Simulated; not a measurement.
# Sn2Co6, revPBE: a self-consistent calculation at fixed positions

Program: an electronic-structure code (development build), plane waves with its own PAW datasets. The cell is a known structure type with other elements put in, at an estimated volume. It was generated, and needn't be a real material.

## Input

Lengths are in Å, energies in eV and positions fractional. Keys for the starting density, mixing and convergence are left out.

```yaml
crystal:
  lattice:
    - [4.96354715, 0.0, 0.0]
    - [0.0, 4.96354715, 0.0]
    - [0.0, 0.0, 4.96354715]
  atoms:
    - { symbol: Sn, position: [0.0, 0.0, 0.0] }
    - { symbol: Sn, position: [0.5, 0.5, 0.5] }
    - { symbol: Co, position: [0.25, 0.0, 0.5], spin: 3, spin_axis: [1.0, 0.0, 0.0] }
    - { symbol: Co, position: [0.5, 0.75, 0.0], spin: 3, spin_axis: [-0.5, 0.86602, 0.0] }
    - { symbol: Co, position: [0.75, 0.0, 0.5], spin: 3, spin_axis: [-0.49999, -0.86603, 0.0] }
    - { symbol: Co, position: [0.5, 0.25, 0.0], spin: 3, spin_axis: [1.0, 1.0e-05, 0.0] }
    - { symbol: Co, position: [0.0, 0.5, 0.75], spin: 3, spin_axis: [-0.50002, 0.86602, 0.0] }
    - { symbol: Co, position: [0.0, 0.5, 0.25], spin: 3, spin_axis: [-0.49998, -0.86604, 0.0] }
kpoints:
  mp_grid: { grid: [4, 4, 4], shift: [0.0, 0.0, 0.0] }
magnetization:
  noncollinear: true
  spin_orbit: false
scf:
  occupations: { method: fermi_dirac, width: 0.1457 }
hamiltonian:
  pseudopotentials: { kind: paw }
  xc: revpbe
basis:
  ecutwfc: 420
```

## Result

- Free energy: -42836.8080 eV per cell, -5354.6010 eV per atom (its zero depends on the PAW datasets)
- Energy extrapolated to zero smearing: -42836.3731 eV per cell
- Valence electrons: 130
- k-points at the start of the run: 36
- Spin: spinor wavefunctions
- Total spin moment of the cell: about (5.0, 8.9, 0.0) μB

Electrons near each atom are the smooth valence density's integral over a sphere (radii in Å: Sn 1.40, Co 1.39). The spheres may overlap, only waves up to 11 Å⁻¹ are summed, and the values aren't ionic charges. The spin moments are the program's own, under a smooth weight round each atom that overlaps its neighbours', so an atom can show some of a neighbour's spin and they needn't add up to the total.

| Atom | Electrons | Spin moment (x, y, z), μB |
|---|---|---|
| Sn 1 | 12.34 | -0.01, -0.01, 0.00 |
| Sn 2 | 12.34 | -0.01, -0.01, 0.00 |
| Co 3 | 16.35 | 0.81, 1.46, 0.00 |
| Co 4 | 16.35 | 0.81, 1.46, 0.00 |
| Co 5 | 16.35 | 0.81, 1.46, 0.00 |
| Co 6 | 16.35 | 0.81, 1.46, 0.00 |
| Co 7 | 16.35 | 0.81, 1.46, 0.00 |
| Co 8 | 16.35 | 0.81, 1.46, 0.00 |

Long-wave Fourier components of the smooth valence density, as its integral over the cell times exp(-iG·r), in electrons:

| h k l | d, Å | Re | Im |
|---|---|---|---|
| 0 1 1 | 3.510 | -8.62 | 0.00 |
| 0 1 -1 | 3.510 | -8.62 | 0.00 |
| 1 0 1 | 3.510 | -8.62 | 0.00 |
| 1 0 -1 | 3.510 | -8.62 | 0.00 |
| 1 1 0 | 3.510 | -8.62 | 0.00 |
| 1 -1 0 | 3.510 | -8.62 | 0.00 |
| 0 0 2 | 2.482 | 36.1 | 0.00 |
| 0 2 0 | 2.482 | 36.1 | 0.00 |
| 2 0 0 | 2.482 | 36.1 | 0.00 |
| 0 1 2 | 2.220 | 41.5 | 0.00 |
| 0 1 -2 | 2.220 | 41.5 | 0.00 |
| 0 2 1 | 2.220 | -41.5 | 0.00 |
| 0 2 -1 | 2.220 | -41.5 | 0.00 |
| 1 0 2 | 2.220 | -41.5 | 0.00 |

This state isn't known to be the ground state.
